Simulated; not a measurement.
# Cl6Zn2Pd, a composed functional: a self-consistent calculation at fixed positions

Program: an electronic-structure code (development build), plane waves with its own PAW datasets. The cell is a known structure type with other elements put in, then strained and with its atoms displaced. It was generated, and needn't be a real material.

## Input

Lengths are in Å, energies in eV and positions fractional. Keys for the starting density, mixing and convergence are left out.

```yaml
crystal:
  lattice:
    - [4.244778, 0.01209, -0.051441]
    - [-0.505264, 6.554105, 0.029329]
    - [-1.22556, -2.001185, 7.486954]
  atoms:
    - { symbol: Cl, position: [0.259995, 0.193087, 0.442875] }
    - { symbol: Cl, position: [0.738421, 0.804011, 0.552152] }
    - { symbol: Zn, position: [0.321088, 0.241082, 0.225151] }
    - { symbol: Zn, position: [0.698403, 0.764336, 0.784777] }
    - { symbol: Cl, position: [0.305218, 0.141013, 0.841019] }
    - { symbol: Cl, position: [0.707732, 0.854737, 0.163873] }
    - { symbol: Pd, position: [0.996935, 0.998896, 0.010595] }
    - { symbol: Cl, position: [0.095419, 0.488646, 0.222732] }
    - { symbol: Cl, position: [0.89629, 0.511533, 0.777973] }
kpoints:
  mp_grid: { grid: [4, 3, 3], shift: [0.5, 0.0, 0.0] }
magnetization:
  spin_polarized: false
scf:
  occupations: { method: methfessel_paxton, width: 0.0819 }
  lower_state_search: "off"
hamiltonian:
  pseudopotentials: { kind: paw }
  xc: { exchange: r2scan, correlation: pbe }
basis:
  ecutwfc: 500
```

## Result

- Free energy: -20138.0100 eV per cell, -2237.5567 eV per atom (its zero depends on the PAW datasets)
- Energy extrapolated to zero smearing: -20138.0107 eV per cell
- Valence electrons: 84
- k-points at the start of the run: 18
- Spin: not polarised

Electrons near each atom are the smooth valence density's integral over a sphere (radii in Å: Cl 1.28, Zn 1.40, Pd 1.40). The spheres may overlap, only waves up to 11 Å⁻¹ are summed, and the values aren't ionic charges.

| Atom | Electrons |
|---|---|
| Cl 1 | 6.49 |
| Cl 2 | 6.41 |
| Zn 3 | 12.52 |
| Zn 4 | 12.48 |
| Cl 5 | 6.19 |
| Cl 6 | 6.28 |
| Pd 7 | 17.62 |
| Cl 8 | 6.39 |
| Cl 9 | 6.43 |

Long-wave Fourier components of the smooth valence density, as its integral over the cell times exp(-iG·r), in electrons:

| h k l | d, Å | Re | Im |
|---|---|---|---|
| 0 0 1 | 7.479 | 17.5 | -1.51 |
| 0 1 0 | 6.339 | 17.2 | 0.24 |
| 0 1 -1 | 5.589 | 31.2 | 1.30 |
| 0 1 1 | 4.323 | -3.58 | -0.13 |
| 1 0 0 | 4.155 | 11.3 | 1.02 |
| 1 0 -1 | 3.970 | 31.3 | 1.10 |
| 0 0 2 | 3.739 | -9.11 | -0.31 |
| 1 -1 0 | 3.682 | 36.0 | -1.05 |
| 0 1 -2 | 3.654 | 15.3 | 1.83 |
| 1 1 -1 | 3.397 | 0.49 | 1.47 |
| 1 0 1 | 3.368 | -5.43 | 0.59 |
| 1 -1 -1 | 3.333 | 7.75 | 0.90 |
| 1 1 0 | 3.299 | -26.0 | 1.57 |
| 1 -1 1 | 3.275 | 11.9 | -0.84 |

This state isn't known to be the ground state.
